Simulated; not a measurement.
# RhGa6CsRb, a composed functional: a self-consistent calculation at fixed positions

Program: an electronic-structure code (development build), plane waves with its own PAW datasets. The cell is a crystal's, with a point defect. It was generated, and needn't be a real material.

## Input

Lengths are in Å, energies in eV and positions fractional. Keys for the starting density, mixing and convergence are left out.

```yaml
crystal:
  lattice:
    - [0.087036, 4.554861, 4.697667]
    - [4.564063, 0.125603, 4.659101]
    - [4.650668, 4.602899, 0.038998]
  atoms:
    - { symbol: Rh, position: [0.475863, 0.50962, 0.494872] }
    - { symbol: Ga, position: [0.810424, 0.183936, 0.229098] }
    - { symbol: Ga, position: [0.241112, 0.778108, 0.222635] }
    - { symbol: Ga, position: [0.201704, 0.761932, 0.812666] }
    - { symbol: Ga, position: [0.760987, 0.206721, 0.800979] }
    - { symbol: Ga, position: [0.234121, 0.242087, 0.754077] }
    - { symbol: Ga, position: [0.737737, 0.783127, 0.284251] }
    - { symbol: Cs, position: [0.247198, 0.27382, 0.216625] }
    - { symbol: Rb, position: [0.741722, 0.789815, 0.733074] }
kpoints:
  mp_grid: { grid: [4, 4, 4], shift: [0.0, 0.5, 0.5] }
magnetization:
  spin_polarized: false
scf:
  occupations: { method: cold, width: 0.0283 }
  lower_state_search: "off"
hamiltonian:
  pseudopotentials: { kind: paw }
  xc: { exchange: pbe, correlation: pbe }
basis:
  ecutwfc: 420
```

## Result

- Free energy: -38037.1029 eV per cell, -4226.3448 eV per atom (its zero depends on the PAW datasets)
- Energy extrapolated to zero smearing: -38037.1030 eV per cell
- Valence electrons: 113
- k-points at the start of the run: 32
- Spin: not polarised

Electrons near each atom are the smooth valence density's integral over a sphere (radii in Å: Rh 1.40, Ga 1.40, Cs 1.40, Rb 1.40). The spheres may overlap, only waves up to 11 Å⁻¹ are summed, and the values aren't ionic charges.

| Atom | Electrons |
|---|---|
| Rh 1 | 16.41 |
| Ga 2 | 11.95 |
| Ga 3 | 12.13 |
| Ga 4 | 11.91 |
| Ga 5 | 11.87 |
| Ga 6 | 11.98 |
| Ga 7 | 11.97 |
| Cs 8 | 6.85 |
| Rb 9 | 7.62 |

Long-wave Fourier components of the smooth valence density, as its integral over the cell times exp(-iG·r), in electrons:

| h k l | d, Å | Re | Im |
|---|---|---|---|
| 1 1 1 | 5.385 | -4.71 | -3.08 |
| 0 0 1 | 5.324 | -4.83 | -0.72 |
| 1 0 0 | 5.247 | -5.38 | -1.84 |
| 0 1 0 | 5.188 | -0.41 | 2.34 |
| 1 1 0 | 4.658 | 23.9 | 6.80 |
| 0 1 1 | 4.561 | 25.8 | -5.34 |
| 1 0 1 | 4.513 | 24.6 | -2.29 |
| 1 1 2 | 3.271 | 1.84 | 2.88 |
| 2 1 1 | 3.269 | 0.64 | 3.76 |
| 1 0 -1 | 3.260 | 3.97 | -3.61 |
| 1 2 1 | 3.259 | 3.53 | -0.39 |
| 0 1 -1 | 3.214 | 1.28 | -0.99 |
| 1 -1 0 | 3.148 | 3.67 | 11.5 |
| 2 2 1 | 2.819 | -15.4 | -0.31 |

This state isn't known to be the ground state.
